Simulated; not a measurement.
# HoS2Rb, PBE: a self-consistent calculation at fixed positions

Program: an electronic-structure code (development build), plane waves with its own PAW datasets. The cell is strained, with displaced atoms. It was generated, and needn't be a real material.

## Input

Lengths are in Å, energies in eV and positions fractional. Keys for the starting density, mixing and convergence are left out.

```yaml
crystal:
  lattice:
    - [1.906146, 3.549693, 0.087596]
    - [-2.005181, 3.606872, 0.030643]
    - [0.140437, -2.256759, 7.738287]
  atoms:
    - { symbol: Ho, position: [0.555117, 0.460828, 0.498666] }
    - { symbol: S, position: [0.252288, 0.258748, 0.680552] }
    - { symbol: S, position: [0.815173, 0.734248, 0.332642] }
    - { symbol: Rb, position: [0.984192, 0.995926, 0.007888] }
kpoints:
  mp_grid: { grid: [5, 5, 3], shift: [0.5, 0.5, 0.0] }
magnetization:
  spin_polarized: true
scf:
  occupations: { method: gaussian, width: 0.0202 }
hamiltonian:
  pseudopotentials: { kind: paw }
  xc: pbe
basis:
  ecutwfc: 420
```

## Result

- Free energy: -16397.5166 eV per cell, -4099.3791 eV per atom (its zero depends on the PAW datasets)
- Energy extrapolated to zero smearing: -16397.5166 eV per cell
- Valence electrons: 42
- k-points at the start of the run: 38
- Spin: collinear
- Total spin moment of the cell: about 4.0 μB

Electrons near each atom are the smooth valence density's integral over a sphere (radii in Å: Ho 1.40, S 1.32, Rb 1.40). The spheres may overlap, only waves up to 11 Å⁻¹ are summed, and the values aren't ionic charges. The spin moments are the program's own, from other spheres that don't overlap.

| Atom | Electrons | Spin moment, μB |
|---|---|---|
| Ho 1 | 18.90 | 3.80 |
| S 2 | 5.41 | 0.05 |
| S 3 | 5.45 | 0.04 |
| Rb 4 | 7.47 | 0.00 |

Long-wave Fourier components of the smooth valence density, as its integral over the cell times exp(-iG·r), in electrons:

| h k l | d, Å | Re | Im |
|---|---|---|---|
| 0 0 1 | 7.772 | -16.5 | -0.32 |
| 0 0 2 | 3.886 | 16.5 | 0.10 |
| 1 1 -1 | 3.517 | -7.39 | 2.11 |
| 1 1 0 | 3.451 | 12.9 | 0.41 |
| 0 1 0 | 3.430 | -9.80 | -3.45 |
| 1 0 0 | 3.373 | -7.55 | 5.13 |
| 0 1 -1 | 3.337 | 13.3 | 3.41 |
| 1 0 -1 | 3.219 | 12.0 | -3.23 |
| 1 1 -2 | 3.003 | 21.1 | -1.02 |
| 1 0 1 | 2.983 | 20.9 | -5.29 |
| 0 1 1 | 2.971 | 22.0 | 3.17 |
| 1 1 1 | 2.885 | -6.35 | 0.85 |
| 0 1 -2 | 2.798 | -4.71 | -2.04 |
| 1 0 -2 | 2.689 | -5.20 | 4.76 |

This state isn't known to be the ground state. An open f shell has many self-consistent states, and a run often ends in a higher one.
